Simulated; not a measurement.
# Ba2BiYN6, a composed functional: a self-consistent calculation at fixed positions

Program: an electronic-structure code (development build), plane waves with its own PAW datasets. The cell is a known structure type with other elements put in, at an estimated volume. It was generated, and needn't be a real material.

## Input

Lengths are in Å, energies in eV and positions fractional. Keys for the starting density, mixing and convergence are left out.

```yaml
crystal:
  lattice:
    - [0.0, 4.369506, 4.369506]
    - [4.369506, 0.0, 4.369506]
    - [4.369506, 4.369506, 0.0]
  atoms:
    - { symbol: Ba, position: [0.25, 0.25, 0.25] }
    - { symbol: Ba, position: [0.75, 0.75, 0.75] }
    - { symbol: Bi, position: [0.0, 0.0, 0.0] }
    - { symbol: "Y", position: [0.5, 0.5, 0.5] }
    - { symbol: "N", position: [0.754, 0.246, 0.246] }
    - { symbol: "N", position: [0.246, 0.754, 0.246] }
    - { symbol: "N", position: [0.246, 0.754, 0.754] }
    - { symbol: "N", position: [0.754, 0.246, 0.754] }
    - { symbol: "N", position: [0.246, 0.246, 0.754] }
    - { symbol: "N", position: [0.754, 0.754, 0.246] }
kpoints:
  mp_grid: { grid: [4, 4, 4], shift: [0.0, 0.0, 0.0] }
magnetization:
  spin_polarized: false
scf:
  occupations: { method: fermi_dirac, width: 0.081 }
  lower_state_search: "off"
hamiltonian:
  pseudopotentials: { kind: paw }
  xc: { exchange: { pbe: 0.5, rpbe: 0.5 }, correlation: lyp }
basis:
  ecutwfc: 420
```

## Result

- Free energy: -30444.3946 eV per cell, -3044.4395 eV per atom (its zero depends on the PAW datasets)
- Energy extrapolated to zero smearing: -30444.2794 eV per cell
- Valence electrons: 76
- k-points at the start of the run: 8
- Spin: not polarised

Electrons near each atom are the smooth valence density's integral over a sphere (radii in Å: Ba 1.40, Bi 1.40, Y 1.40, N 1.02). The spheres may overlap, only waves up to 11 Å⁻¹ are summed, and the values aren't ionic charges.

| Atom | Electrons |
|---|---|
| Ba 1 | 7.37 |
| Ba 2 | 7.37 |
| Bi 3 | 13.25 |
| Y 4 | 9.39 |
| N 5 | 4.67 |
| N 6 | 4.67 |
| N 7 | 4.67 |
| N 8 | 4.67 |
| N 9 | 4.67 |
| N 10 | 4.67 |

Long-wave Fourier components of the smooth valence density, as its integral over the cell times exp(-iG·r), in electrons:

| h k l | d, Å | Re | Im |
|---|---|---|---|
| 0 0 1 | 5.045 | 3.96 | 0.00 |
| 0 1 0 | 5.045 | 3.96 | 0.00 |
| 1 0 0 | 5.045 | 3.96 | 0.00 |
| 1 1 1 | 5.045 | 3.96 | 0.00 |
| 0 1 1 | 4.370 | 15.0 | 0.00 |
| 1 0 1 | 4.370 | 15.0 | 0.00 |
| 1 1 0 | 4.370 | 15.0 | 0.00 |
| 0 1 -1 | 3.090 | 13.7 | 0.00 |
| 1 0 -1 | 3.090 | 13.7 | 0.00 |
| 1 1 2 | 3.090 | 13.7 | 0.00 |
| 1 2 1 | 3.090 | 13.7 | 0.00 |
| 1 -1 0 | 3.090 | 13.7 | 0.00 |
| 2 1 1 | 3.090 | 13.7 | 0.00 |
| 0 1 2 | 2.635 | 2.09 | 0.00 |

This state isn't known to be the ground state.
